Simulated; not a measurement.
# Ir2B2Cr, PBE: a self-consistent calculation at fixed positions

Program: an electronic-structure code (development build), plane waves with its own PAW datasets. The cell is a known structure type with other elements put in, then strained and with its atoms displaced. It was generated, and needn't be a real material.

## Input

Lengths are in Å, energies in eV and positions fractional. Keys for the starting density, mixing and convergence are left out.

```yaml
crystal:
  lattice:
    - [0.029929, 3.422513, 0.023409]
    - [3.405067, 0.029929, -0.032177]
    - [1.764135, 1.692292, -5.123526]
  atoms:
    - { symbol: Ir, position: [0.739384, 0.2439, 0.49123] }
    - { symbol: Ir, position: [0.264742, 0.769931, 0.494468] }
    - { symbol: B, position: [0.375758, 0.364364, 0.250061] }
    - { symbol: B, position: [0.649983, 0.622784, 0.747995] }
    - { symbol: Cr, position: [0.011916, 0.010504, 0.997048] }
kpoints:
  mp_grid: { grid: [6, 6, 4], shift: [0.5, 0.0, 0.5] }
magnetization:
  spin_polarized: false
scf:
  occupations: { method: fermi_dirac }
  lower_state_search: "off"
hamiltonian:
  pseudopotentials: { kind: paw }
  xc: pbe
basis:
  ecutwfc: 420
```

## Result

- Free energy: -27555.8992 eV per cell, -5511.1798 eV per atom (its zero depends on the PAW datasets)
- Energy extrapolated to zero smearing: -27555.7925 eV per cell
- Valence electrons: 54
- k-points at the start of the run: 72
- Spin: not polarised

Electrons near each atom are the smooth valence density's integral over a sphere (radii in Å: Ir 1.40, B 1.15, Cr 1.40). The spheres may overlap, only waves up to 11 Å⁻¹ are summed, and the values aren't ionic charges.

| Atom | Electrons |
|---|---|
| Ir 1 | 17.08 |
| Ir 2 | 17.09 |
| B 3 | 3.24 |
| B 4 | 3.07 |
| Cr 5 | 12.90 |

Long-wave Fourier components of the smooth valence density, as its integral over the cell times exp(-iG·r), in electrons:

| h k l | d, Å | Re | Im |
|---|---|---|---|
| 0 0 1 | 5.118 | -16.0 | -1.04 |
| 1 0 0 | 3.259 | 6.11 | -0.56 |
| 0 1 1 | 3.249 | 5.62 | -0.57 |
| 1 0 1 | 3.232 | 9.41 | -0.31 |
| 0 1 0 | 3.212 | 9.42 | -0.82 |
| 0 0 2 | 2.559 | 22.8 | 1.79 |
| 1 1 1 | 2.435 | -5.74 | -0.86 |
| 1 0 -1 | 2.433 | 10.5 | -0.94 |
| 0 1 2 | 2.433 | 10.9 | -0.09 |
| 1 0 2 | 2.400 | 7.55 | -0.50 |
| 1 -1 0 | 2.392 | -5.74 | -0.77 |
| 0 1 -1 | 2.388 | 8.02 | -0.52 |
| 1 1 2 | 2.202 | 20.5 | -0.32 |
| 1 1 0 | 2.196 | 20.1 | -1.74 |

This state isn't known to be the ground state.
